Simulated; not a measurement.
# O6Pb2TeMg, r2SCAN: a self-consistent calculation at fixed positions

Program: an electronic-structure code (development build), plane waves with its own PAW datasets. The cell is strained, with displaced atoms. It was generated, and needn't be a real material.

## Input

Lengths are in Å, energies in eV and positions fractional. Keys for the starting density, mixing and convergence are left out.

```yaml
crystal:
  lattice:
    - [-0.068498, 4.064709, 4.032294]
    - [4.015655, -0.001113, 3.964908]
    - [4.040708, 4.022377, -0.026166]
  atoms:
    - { symbol: O, position: [0.725007, 0.273177, 0.239116] }
    - { symbol: O, position: [0.25098, 0.741992, 0.262768] }
    - { symbol: O, position: [0.244736, 0.731666, 0.75973] }
    - { symbol: O, position: [0.752099, 0.24893, 0.748224] }
    - { symbol: O, position: [0.258039, 0.250552, 0.761618] }
    - { symbol: O, position: [0.739058, 0.727015, 0.283567] }
    - { symbol: Pb, position: [0.246029, 0.254619, 0.246401] }
    - { symbol: Pb, position: [0.754117, 0.744521, 0.771291] }
    - { symbol: Te, position: [0.50256, 0.496955, 0.492223] }
    - { symbol: Mg, position: [0.003093, 0.004651, 0.992313] }
kpoints:
  mp_grid: { grid: [4, 4, 4], shift: [0.5, 0.0, 0.5] }
magnetization:
  spin_polarized: false
scf:
  occupations: { method: fermi_dirac }
  lower_state_search: "off"
hamiltonian:
  pseudopotentials: { kind: paw }
  xc: r2scan
basis:
  ecutwfc: 500
```

## Result

- Free energy: -36174.5039 eV per cell, -3617.4504 eV per atom (its zero depends on the PAW datasets)
- Energy extrapolated to zero smearing: -36174.5039 eV per cell
- Valence electrons: 90
- k-points at the start of the run: 32
- Spin: not polarised

Electrons near each atom are the smooth valence density's integral over a sphere (radii in Å: O 0.95, Pb 1.40, Te 1.40, Mg 1.40). The spheres may overlap, only waves up to 11 Å⁻¹ are summed, and the values aren't ionic charges.

| Atom | Electrons |
|---|---|
| O 1 | 5.75 |
| O 2 | 5.74 |
| O 3 | 5.70 |
| O 4 | 5.70 |
| O 5 | 5.74 |
| O 6 | 5.78 |
| Pb 7 | 11.73 |
| Pb 8 | 11.74 |
| Te 9 | 15.01 |
| Mg 10 | 9.61 |

Long-wave Fourier components of the smooth valence density, as the integral over the cell of the density times exp(-iG·r), in electrons:

| h k l | d, Å | Re | Im |
|---|---|---|---|
| 1 0 0 | 4.733 | -4.58 | -0.07 |
| 0 0 1 | 4.667 | -2.72 | -0.07 |
| 0 1 0 | 4.628 | -6.83 | -0.51 |
| 1 1 1 | 4.627 | -6.15 | -0.47 |
| 0 1 1 | 4.061 | 10.6 | 1.24 |
| 1 0 1 | 4.044 | 10.5 | 1.75 |
| 1 1 0 | 4.011 | 10.6 | -0.21 |
| 1 0 -1 | 2.887 | 21.3 | -2.19 |
| 1 -1 0 | 2.881 | 21.3 | -1.44 |
| 2 1 1 | 2.862 | 20.8 | 1.67 |
| 1 1 2 | 2.851 | 20.6 | -2.38 |
| 0 1 -1 | 2.833 | 20.8 | -2.55 |
| 1 2 1 | 2.821 | 20.9 | -0.84 |
| 1 -1 -1 | 2.471 | -0.14 | 0.48 |

This state isn't known to be the ground state.
